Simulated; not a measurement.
# Bi2Ag2Cs4Br11P, r2SCAN: a self-consistent calculation at fixed positions

Program: an electronic-structure code (development build), plane waves with its own PAW datasets. The cell is a crystal's, with a point defect. It was generated, and needn't be a real material.

## Input

Lengths are in Å, energies in eV and positions fractional. Keys for the starting density, mixing and convergence are left out.

```yaml
crystal:
  lattice:
    - [-5.728931, 0.14998, 5.866037]
    - [5.399497, -0.011718, 5.536604]
    - [-0.161698, 11.660126, 0.138262]
  atoms:
    - { symbol: Bi, position: [0.995364, 0.00141, 0.997828] }
    - { symbol: Bi, position: [0.498368, 0.496291, 0.494738] }
    - { symbol: Ag, position: [0.001153, 0.002273, 0.503586] }
    - { symbol: Ag, position: [0.502342, 0.502438, 0.001319] }
    - { symbol: Cs, position: [0.998123, 0.506302, 0.252246] }
    - { symbol: Cs, position: [0.503064, 0.997298, 0.744455] }
    - { symbol: Cs, position: [0.002088, 0.501841, 0.75168] }
    - { symbol: Cs, position: [0.493981, 0.995848, 0.255169] }
    - { symbol: Br, position: [0.996587, 0.995558, 0.249336] }
    - { symbol: Br, position: [0.499687, 0.502676, 0.754214] }
    - { symbol: Br, position: [0.247353, 0.750878, 0.998839] }
    - { symbol: Br, position: [0.740244, 0.252295, 0.505947] }
    - { symbol: Br, position: [0.00308, 0.998729, 0.748972] }
    - { symbol: Br, position: [0.507224, 0.503774, 0.249965] }
    - { symbol: Br, position: [0.247257, 0.754067, 0.50082] }
    - { symbol: P, position: [0.748395, 0.256853, 0.999106] }
    - { symbol: Br, position: [0.254796, 0.24898, 0.997791] }
    - { symbol: Br, position: [0.749115, 0.753675, 0.500345] }
    - { symbol: Br, position: [0.247101, 0.24823, 0.498624] }
    - { symbol: Br, position: [0.752235, 0.753102, 0.994229] }
kpoints:
  mp_grid: { grid: [3, 3, 2], shift: [0.0, 0.0, 0.0] }
magnetization:
  spin_polarized: false
scf:
  occupations: { method: fermi_dirac }
  lower_state_search: "off"
hamiltonian:
  pseudopotentials: { kind: paw }
  xc: r2scan
basis:
  ecutwfc: 500
```

## Result

- Free energy: -94275.7028 eV per cell, -4713.7851 eV per atom (its zero depends on the PAW datasets)
- Energy extrapolated to zero smearing: -94275.5620 eV per cell
- Valence electrons: 186
- k-points at the start of the run: 10
- Spin: not polarised

Electrons near each atom are the smooth valence density's integral over a sphere (radii in Å: Bi 1.40, Ag 1.40, Cs 1.40, Br 1.40, P 1.39). The spheres may overlap, only waves up to 11 Å⁻¹ are summed, and the values aren't ionic charges.

| Atom | Electrons |
|---|---|
| Bi 1 | 12.60 |
| Bi 2 | 12.57 |
| Ag 3 | 17.86 |
| Ag 4 | 17.86 |
| Cs 5 | 6.66 |
| Cs 6 | 6.67 |
| Cs 7 | 6.67 |
| Cs 8 | 6.67 |
| Br 9 | 6.07 |
| Br 10 | 6.07 |
| Br 11 | 6.10 |
| Br 12 | 6.12 |
| Br 13 | 6.08 |
| Br 14 | 6.08 |
| Br 15 | 6.11 |
| P 16 | 4.02 |
| Br 17 | 6.08 |
| Br 18 | 6.09 |
| Br 19 | 6.10 |
| Br 20 | 6.08 |

Long-wave Fourier components of the smooth valence density, as its integral over the cell times exp(-iG·r), in electrons:

| h k l | d, Å | Re | Im |
|---|---|---|---|
| 0 0 1 | 11.654 | -2.32 | 0.66 |
| 1 0 0 | 8.193 | -0.21 | -1.40 |
| 0 1 0 | 7.731 | 0.33 | 2.63 |
| 1 0 1 | 6.821 | -8.80 | 0.09 |
| 1 0 -1 | 6.590 | -8.71 | -2.00 |
| 0 1 -1 | 6.453 | -10.5 | 1.35 |
| 0 1 1 | 6.432 | -9.70 | 3.45 |
| 0 0 2 | 5.827 | 52.7 | 0.84 |
| 1 1 0 | 5.693 | 52.5 | -0.12 |
| 1 -1 0 | 5.556 | 55.8 | -0.88 |
| 1 1 1 | 5.162 | -1.41 | -0.10 |
| 1 1 -1 | 5.070 | -0.73 | -0.25 |
| 1 -1 1 | 5.069 | 1.55 | 0.41 |
| 1 -1 -1 | 4.963 | 2.88 | 0.48 |

This state isn't known to be the ground state.
